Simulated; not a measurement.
# Ru2Si2Gd2, a composed functional: a self-consistent calculation at fixed positions

Program: an electronic-structure code (development build), plane waves with its own PAW datasets. The cell matches entry 1536480 of the Crystallography Open Database, at 1.026 times its volume per atom.

## Input

Lengths are in Å, energies in eV and positions fractional. Keys for the starting density, mixing and convergence are left out.

```yaml
crystal:
  lattice:
    - [4.209389, 0.0, 0.0]
    - [0.0, 4.209389, 0.0]
    - [0.0, 0.0, 6.64343]
  atoms:
    - { symbol: Ru, position: [0.75, 0.25, 0.0] }
    - { symbol: Ru, position: [0.25, 0.75, 0.0] }
    - { symbol: Si, position: [0.25, 0.25, 0.175] }
    - { symbol: Si, position: [0.75, 0.75, 0.825] }
    - { symbol: Gd, position: [0.25, 0.25, 0.679] }
    - { symbol: Gd, position: [0.75, 0.75, 0.321] }
kpoints:
  mp_grid: { grid: [3, 3, 2], shift: [0, 0, 0] }
magnetization:
  spin_polarized: false
scf:
  occupations: { method: fermi_dirac, width: 0.0225 }
hamiltonian:
  pseudopotentials: { kind: paw }
  xc:
    exchange: pbe
    correlation: pbe
    exx: { coeff: 0.32, omega: 0.174 }
basis:
  ecutwfc: 420
```

## Result

The hybrid ran on the mesh above. Its free energy and density were then corrected to a 4×4×3 mesh, by adding the change that a PBE run showed between the two meshes.

- Free energy: -31690.9315 eV per cell, -5281.8219 eV per atom (its zero depends on the PAW datasets)
- Valence electrons: 76
- Spin: not polarised

Electrons near each atom are the smooth valence density's integral over a sphere (radii in Å: Ru 1.40, Si 1.40, Gd 1.40). The spheres may overlap, only waves up to 11 Å⁻¹ are summed, and the values aren't ionic charges.

| Atom | Electrons |
|---|---|
| Ru 1 | 15.55 |
| Ru 2 | 15.55 |
| Si 3 | 3.83 |
| Si 4 | 3.83 |
| Gd 5 | 15.99 |
| Gd 6 | 15.99 |

Long-wave Fourier components of the smooth valence density, as its integral over the cell times exp(-iG·r), in electrons:

| h k l | d, Å | Re | Im |
|---|---|---|---|
| 0 0 1 | 6.643 | 18.1 | 0.00 |
| 0 1 1 | 3.556 | 18.9 | 0.00 |
| 0 1 -1 | 3.556 | -18.9 | 0.00 |
| 1 0 1 | 3.556 | 18.9 | 0.00 |
| 1 0 -1 | 3.556 | -18.9 | 0.00 |
| 0 0 2 | 3.322 | 4.81 | 0.00 |
| 1 1 0 | 2.977 | -4.06 | 0.00 |
| 1 -1 0 | 2.977 | 4.05 | 0.00 |
| 1 1 1 | 2.716 | 25.4 | 0.00 |
| 1 1 -1 | 2.716 | 25.4 | 0.00 |
| 1 -1 1 | 2.716 | -25.3 | 0.00 |
| 1 -1 -1 | 2.716 | -25.3 | 0.00 |
| 0 1 2 | 2.608 | -15.6 | 0.00 |
| 0 1 -2 | 2.608 | 15.6 | 0.00 |

This state isn't known to be the ground state.
